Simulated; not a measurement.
# Cl8Na2Ti3Al, r2SCAN: a self-consistent calculation at fixed positions

Program: an electronic-structure code (development build), plane waves with its own PAW datasets. The cell is a crystal's, with a point defect. It was generated, and needn't be a real material.

## Input

Lengths are in Å, energies in eV and positions fractional. Keys for the starting density, mixing and convergence are left out.

```yaml
crystal:
  lattice:
    - [3.742818, 6.468009, 0.054246]
    - [-3.942665, 6.58339, -0.04067]
    - [0.150556, -4.343535, 6.874397]
  atoms:
    - { symbol: Cl, position: [0.055171, 0.623296, 0.822147] }
    - { symbol: Cl, position: [0.112712, 0.064311, 0.745545] }
    - { symbol: Cl, position: [0.559802, 0.076018, 0.769393] }
    - { symbol: Cl, position: [0.836373, 0.427322, 0.208532] }
    - { symbol: Cl, position: [0.435501, 0.869125, 0.238127] }
    - { symbol: Cl, position: [0.899357, 0.884312, 0.208203] }
    - { symbol: Na, position: [0.207221, 0.129484, 0.474904] }
    - { symbol: Na, position: [0.800149, 0.869003, 0.546012] }
    - { symbol: Cl, position: [0.395842, 0.335937, 0.211837] }
    - { symbol: Cl, position: [0.605816, 0.55746, 0.792728] }
    - { symbol: Ti, position: [0.489104, 0.496207, 0.981704] }
    - { symbol: Ti, position: [0.006961, 0.499089, 0.025372] }
    - { symbol: Ti, position: [0.521568, 0.019412, 0.040139] }
    - { symbol: Al, position: [0.96119, 0.915767, 0.019071] }
kpoints:
  mp_grid: { grid: [3, 3, 3], shift: [0.5, 0.5, 0.0] }
magnetization:
  spin_polarized: false
scf:
  occupations: { method: gaussian, width: 0.0128 }
  lower_state_search: "off"
hamiltonian:
  pseudopotentials: { kind: paw }
  xc: r2scan
basis:
  ecutwfc: 500
```

## Result

- Free energy: -19712.0284 eV per cell, -1408.0020 eV per atom (its zero depends on the PAW datasets)
- Energy extrapolated to zero smearing: -19712.0276 eV per cell
- Valence electrons: 113
- k-points at the start of the run: 14
- Spin: not polarised

Electrons near each atom are the smooth valence density's integral over a sphere (radii in Å: Cl 1.28, Na 1.40, Ti 1.40, Al 1.40). The spheres may overlap, only waves up to 11 Å⁻¹ are summed, and the values aren't ionic charges.

| Atom | Electrons |
|---|---|
| Cl 1 | 6.42 |
| Cl 2 | 6.21 |
| Cl 3 | 6.29 |
| Cl 4 | 6.27 |
| Cl 5 | 6.28 |
| Cl 6 | 6.52 |
| Na 7 | 8.24 |
| Na 8 | 8.24 |
| Cl 9 | 6.38 |
| Cl 10 | 6.27 |
| Ti 11 | 10.73 |
| Ti 12 | 10.70 |
| Ti 13 | 10.99 |
| Al 14 | 2.94 |

Long-wave Fourier components of the smooth valence density, as its integral over the cell times exp(-iG·r), in electrons:

| h k l | d, Å | Re | Im |
|---|---|---|---|
| 0 0 1 | 6.877 | 27.5 | -2.57 |
| 0 1 0 | 6.343 | 3.59 | 1.19 |
| 1 0 0 | 6.269 | -6.13 | 3.24 |
| 1 1 -1 | 6.215 | -0.03 | 1.85 |
| 0 1 -1 | 5.677 | -19.9 | 1.12 |
| 1 1 0 | 5.520 | -18.8 | 4.56 |
| 1 0 -1 | 5.465 | -10.7 | 0.74 |
| 1 0 1 | 4.093 | -11.3 | 3.79 |
| 0 1 1 | 4.050 | -22.9 | 0.50 |
| 1 1 -2 | 4.041 | -17.0 | -2.90 |
| 1 -1 0 | 3.841 | 6.21 | -7.68 |
| 1 2 -1 | 3.835 | 3.64 | 10.7 |
| 2 1 -1 | 3.736 | 3.14 | 5.77 |
| 0 1 -2 | 3.547 | -2.46 | 6.17 |

This state isn't known to be the ground state.
